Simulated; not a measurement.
# Ru3Si2H, r2SCAN: a self-consistent calculation at fixed positions

Program: an electronic-structure code (development build), plane waves with its own PAW datasets. The cell is a known structure type with other elements put in, then strained and with its atoms displaced. It was generated, and needn't be a real material.

## Input

Lengths are in Å, energies in eV and positions fractional. Keys for the starting density, mixing and convergence are left out.

```yaml
crystal:
  lattice:
    - [2.82711, 4.570729, -0.070383]
    - [-2.528043, 4.398062, 0.031474]
    - [-0.055121, -0.012157, 3.028069]
  atoms:
    - { symbol: Ru, position: [0.485644, 0.511019, 0.481981] }
    - { symbol: Ru, position: [0.507051, 0.994034, 0.49357] }
    - { symbol: Ru, position: [0.005966, 0.498866, 0.500902] }
    - { symbol: Si, position: [0.341568, 0.329121, 0.975397] }
    - { symbol: Si, position: [0.66533, 0.644274, 0.008083] }
    - { symbol: H, position: [0.987602, 0.994321, 0.009434] }
kpoints:
  mp_grid: { grid: [4, 4, 6], shift: [0.0, 0.0, 0.0] }
magnetization:
  spin_polarized: false
scf:
  occupations: { method: fermi_dirac, width: 0.0368 }
  lower_state_search: "off"
hamiltonian:
  pseudopotentials: { kind: paw }
  xc: r2scan
basis:
  ecutwfc: 500
```

## Result

- Free energy: -18956.8107 eV per cell, -3159.4684 eV per atom (its zero depends on the PAW datasets)
- Energy extrapolated to zero smearing: -18956.7977 eV per cell
- Valence electrons: 57
- k-points at the start of the run: 52
- Spin: not polarised

Electrons near each atom are the smooth valence density's integral over a sphere (radii in Å: Ru 1.40, Si 1.40, H 0.66). The spheres may overlap, only waves up to 11 Å⁻¹ are summed, and the values aren't ionic charges.

| Atom | Electrons |
|---|---|
| Ru 1 | 16.49 |
| Ru 2 | 16.25 |
| Ru 3 | 16.00 |
| Si 4 | 6.04 |
| Si 5 | 5.92 |
| H 6 | 0.41 |

Long-wave Fourier components of the smooth valence density, as its integral over the cell times exp(-iG·r), in electrons:

| h k l | d, Å | Re | Im |
|---|---|---|---|
| 1 0 0 | 4.727 | -14.6 | -0.96 |
| 1 1 0 | 4.477 | -13.7 | 0.69 |
| 0 1 0 | 4.462 | -14.2 | 1.05 |
| 0 0 1 | 3.026 | -26.4 | -1.36 |
| 2 1 0 | 2.682 | -6.60 | -0.62 |
| 1 -1 0 | 2.672 | -6.65 | 2.31 |
| 1 0 -1 | 2.591 | 7.96 | -0.52 |
| 0 1 1 | 2.537 | 8.11 | -0.34 |
| 1 2 0 | 2.536 | -6.48 | 0.19 |
| 1 1 -1 | 2.515 | 8.16 | 0.28 |
| 1 0 1 | 2.508 | 7.89 | 1.94 |
| 1 1 1 | 2.500 | 7.89 | -1.15 |
| 0 1 -1 | 2.473 | 7.54 | -1.28 |
| 2 0 0 | 2.363 | 22.4 | 0.19 |

This state isn't known to be the ground state.
